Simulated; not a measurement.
# Rb3Se6Sn2, PBE: a self-consistent calculation at fixed positions

Program: an electronic-structure code (development build), plane waves with its own PAW datasets. The cell is a crystal's, with a point defect. It was generated, and needn't be a real material.

## Input

Lengths are in Å, energies in eV and positions fractional. Keys for the starting density, mixing and convergence are left out.

```yaml
crystal:
  lattice:
    - [-0.002049, 7.071496, -0.00301]
    - [6.879367, -3.537742, 0.004239]
    - [-1.292681, 3.539598, -8.166976]
  atoms:
    - { symbol: Rb, position: [0.190542, 0.552705, 0.172299] }
    - { symbol: Se, position: [0.102051, 0.824712, 0.590701] }
    - { symbol: Se, position: [0.879886, 0.16533, 0.39056] }
    - { symbol: Sn, position: [0.146871, 0.080185, 0.805921] }
    - { symbol: Sn, position: [0.875726, 0.954718, 0.200086] }
    - { symbol: Se, position: [0.266685, 0.981759, 0.016218] }
    - { symbol: Se, position: [0.718742, 0.010447, 0.005591] }
    - { symbol: Rb, position: [0.580748, 0.77684, 0.62775] }
    - { symbol: Rb, position: [0.387275, 0.175155, 0.370541] }
    - { symbol: Se, position: [0.284361, 0.360831, 0.784063] }
    - { symbol: Se, position: [0.706642, 0.640071, 0.216222] }
kpoints:
  mp_grid: { grid: [3, 3, 3], shift: [0.5, 0.0, 0.5] }
magnetization:
  spin_polarized: false
scf:
  occupations: { method: methfessel_paxton, width: 0.0126 }
hamiltonian:
  pseudopotentials: { kind: paw }
  xc: pbe
total_charge: -2
basis:
  ecutwfc: 420
```

## Result

- Free energy: -54653.3902 eV per cell, -4968.4900 eV per atom (its zero depends on the PAW datasets)
- Energy extrapolated to zero smearing: -54653.3901 eV per cell
- Valence electrons: 153
- k-points at the start of the run: 14
- Spin: not polarised

Electrons near each atom are the smooth valence density's integral over a sphere (radii in Å: Rb 1.40, Se 1.40, Sn 1.40). The spheres may overlap, only waves up to 11 Å⁻¹ are summed, and the values aren't ionic charges.

| Atom | Electrons |
|---|---|
| Rb 1 | 7.48 |
| Se 2 | 15.24 |
| Se 3 | 15.80 |
| Sn 4 | 13.13 |
| Sn 5 | 13.32 |
| Se 6 | 15.13 |
| Se 7 | 15.10 |
| Rb 8 | 7.49 |
| Rb 9 | 7.50 |
| Se 10 | 15.80 |
| Se 11 | 15.37 |

Long-wave Fourier components of the smooth valence density, as its integral over the cell times exp(-iG·r), in electrons:

| h k l | d, Å | Re | Im |
|---|---|---|---|
| 0 0 1 | 8.165 | 13.4 | -10.7 |
| 0 1 0 | 6.793 | 44.8 | 1.97 |
| 1 -1 1 | 6.005 | 13.5 | 9.46 |
| 1 0 0 | 6.000 | 17.4 | -7.98 |
| 1 0 1 | 5.719 | 32.7 | -6.78 |
| 1 -1 0 | 5.718 | 33.7 | 6.25 |
| 0 1 -1 | 5.678 | 6.46 | -1.07 |
| 0 1 1 | 4.861 | 21.6 | -0.97 |
| 1 -1 2 | 4.269 | -52.1 | -3.31 |
| 1 0 -1 | 4.265 | -48.5 | -0.14 |
| 0 0 2 | 4.082 | -9.46 | -6.58 |
| 1 0 2 | 3.973 | 1.13 | 1.40 |
| 1 -1 -1 | 3.970 | -2.63 | -1.34 |
| 1 -2 1 | 3.829 | -0.55 | -1.44 |

This state isn't known to be the ground state.
